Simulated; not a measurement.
# IrCs2Br6, r2SCAN0: a self-consistent calculation at fixed positions

Program: an electronic-structure code (development build), plane waves with its own PAW datasets. The cell is a known structure type with other elements put in, at an estimated volume. It was generated, and needn't be a real material.

## Input

Lengths are in Å, energies in eV and positions fractional. Keys for the starting density, mixing and convergence are left out.

```yaml
crystal:
  lattice:
    - [7.49202, 0.0, 0.0]
    - [-3.74601, 6.488283, 0.0]
    - [0.0, 0.0, 6.011284]
  atoms:
    - { symbol: Ir, position: [0.0, 0.0, 0.5] }
    - { symbol: Cs, position: [0.6667, 0.3333, 0.19957] }
    - { symbol: Cs, position: [0.3333, 0.6667, 0.80043] }
    - { symbol: Br, position: [0.1497, 0.2995, 0.2862] }
    - { symbol: Br, position: [0.7005, 0.8502, 0.2862] }
    - { symbol: Br, position: [0.1498, 0.8503, 0.2862] }
    - { symbol: Br, position: [0.2995, 0.1497, 0.7138] }
    - { symbol: Br, position: [0.8502, 0.7005, 0.7138] }
    - { symbol: Br, position: [0.8503, 0.1498, 0.7138] }
kpoints:
  mp_grid: { grid: [2, 2, 2], shift: [0, 0, 0] }
magnetization:
  spin_polarized: false
scf:
  occupations: { method: fermi_dirac }
hamiltonian:
  pseudopotentials: { kind: paw }
  xc: r2scan0
basis:
  ecutwfc: 500
```

## Result

The hybrid ran on the mesh above. Its free energy and density were then corrected to a 3×3×3 mesh, by adding the change that an r2SCAN run showed between the two meshes.

- Free energy: -40080.1673 eV per cell, -4453.3519 eV per atom (its zero depends on the PAW datasets)
- Valence electrons: 77
- k-points at the start of the run: 6
- Spin: not polarised

Electrons near each atom are the smooth valence density's integral over a sphere (radii in Å: Ir 1.40, Cs 1.40, Br 1.40). The spheres may overlap, only waves up to 11 Å⁻¹ are summed, and the values aren't ionic charges.

| Atom | Electrons |
|---|---|
| Ir 1 | 16.55 |
| Cs 2 | 6.67 |
| Cs 3 | 6.67 |
| Br 4 | 6.27 |
| Br 5 | 6.27 |
| Br 6 | 6.27 |
| Br 7 | 6.27 |
| Br 8 | 6.27 |
| Br 9 | 6.27 |

Long-wave Fourier components of the smooth valence density, as its integral over the cell times exp(-iG·r), in electrons:

| h k l | d, Å | Re | Im |
|---|---|---|---|
| 0 1 0 | 6.488 | 18.3 | 0.00 |
| 1 0 0 | 6.488 | 18.3 | 0.00 |
| 1 -1 0 | 6.488 | 18.3 | 0.00 |
| 0 0 1 | 6.011 | -18.2 | 0.00 |
| 0 1 1 | 4.410 | -18.7 | 0.00 |
| 0 1 -1 | 4.410 | -13.7 | 0.00 |
| 1 0 1 | 4.410 | -13.7 | 0.00 |
| 1 0 -1 | 4.410 | -18.7 | 0.00 |
| 1 -1 1 | 4.410 | -18.7 | 0.00 |
| 1 -1 -1 | 4.410 | -13.7 | 0.00 |
| 1 1 0 | 3.746 | 12.9 | -0.01 |
| 1 -2 0 | 3.746 | 12.9 | -0.01 |
| 2 -1 0 | 3.746 | 12.9 | 0.01 |
| 0 2 0 | 3.244 | -2.25 | 0.00 |

This state isn't known to be the ground state.
